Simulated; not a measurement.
# Hg6P2O8, r2SCAN: a self-consistent calculation at fixed positions

Program: an electronic-structure code (development build), plane waves with its own PAW datasets. The cell is a known structure type with other elements put in, at an estimated volume. It was generated, and needn't be a real material.

## Input

Lengths are in Å, energies in eV and positions fractional. Keys for the starting density, mixing and convergence are left out.

```yaml
crystal:
  lattice:
    - [6.301252, 0.0, 0.0]
    - [0.0, 6.301252, 0.0]
    - [0.0, 0.0, 6.301252]
  atoms:
    - { symbol: Hg, position: [0.25, 0.0, 0.5] }
    - { symbol: Hg, position: [0.5, 0.25, 0.0] }
    - { symbol: Hg, position: [0.75, 0.0, 0.5] }
    - { symbol: Hg, position: [0.5, 0.75, 0.0] }
    - { symbol: Hg, position: [0.0, 0.5, 0.25] }
    - { symbol: Hg, position: [0.0, 0.5, 0.75] }
    - { symbol: P, position: [0.0, 0.0, 0.0] }
    - { symbol: P, position: [0.5, 0.5, 0.5] }
    - { symbol: O, position: [0.1486, 0.1486, 0.1486] }
    - { symbol: O, position: [0.6486, 0.3514, 0.3514] }
    - { symbol: O, position: [0.8514, 0.8514, 0.1486] }
    - { symbol: O, position: [0.3514, 0.6486, 0.3514] }
    - { symbol: O, position: [0.1486, 0.8514, 0.8514] }
    - { symbol: O, position: [0.6486, 0.6486, 0.6486] }
    - { symbol: O, position: [0.8514, 0.1486, 0.8514] }
    - { symbol: O, position: [0.3514, 0.3514, 0.6486] }
kpoints:
  mp_grid: { grid: [3, 3, 3], shift: [0.5, 0.5, 0.5] }
magnetization:
  spin_polarized: false
scf:
  occupations: { method: fermi_dirac }
  lower_state_search: "off"
hamiltonian:
  pseudopotentials: { kind: paw }
  xc: r2scan
basis:
  ecutwfc: 500
```

## Result

- Free energy: -89028.5818 eV per cell, -5564.2864 eV per atom (its zero depends on the PAW datasets)
- Energy extrapolated to zero smearing: -89028.4838 eV per cell
- Valence electrons: 178
- k-points at the start of the run: 4
- Spin: not polarised

Electrons near each atom are the smooth valence density's integral over a sphere (radii in Å: Hg 1.40, P 1.39, O 0.95). The spheres may overlap, only waves up to 11 Å⁻¹ are summed, and the values aren't ionic charges.

| Atom | Electrons |
|---|---|
| Hg 1 | 18.42 |
| Hg 2 | 18.42 |
| Hg 3 | 18.42 |
| Hg 4 | 18.42 |
| Hg 5 | 18.42 |
| Hg 6 | 18.42 |
| P 7 | 8.16 |
| P 8 | 8.16 |
| O 9 | 5.77 |
| O 10 | 5.77 |
| O 11 | 5.77 |
| O 12 | 5.77 |
| O 13 | 5.77 |
| O 14 | 5.77 |
| O 15 | 5.77 |
| O 16 | 5.77 |

Long-wave Fourier components of the smooth valence density, as its integral over the cell times exp(-iG·r), in electrons:

| h k l | d, Å | Re | Im |
|---|---|---|---|
| 0 1 1 | 4.456 | -11.1 | 0.00 |
| 0 1 -1 | 4.456 | -11.1 | 0.00 |
| 1 0 1 | 4.456 | -11.1 | 0.00 |
| 1 0 -1 | 4.456 | -11.1 | 0.00 |
| 1 1 0 | 4.456 | -11.1 | 0.00 |
| 1 -1 0 | 4.456 | -11.1 | 0.00 |
| 0 0 2 | 3.151 | 18.6 | 0.00 |
| 0 2 0 | 3.151 | 18.6 | 0.00 |
| 2 0 0 | 3.151 | 18.6 | 0.00 |
| 0 1 2 | 2.818 | 47.5 | 0.00 |
| 0 1 -2 | 2.818 | 47.5 | 0.00 |
| 0 2 1 | 2.818 | -47.5 | 0.00 |
| 0 2 -1 | 2.818 | -47.5 | 0.00 |
| 1 0 2 | 2.818 | -47.5 | 0.00 |

This state isn't known to be the ground state.
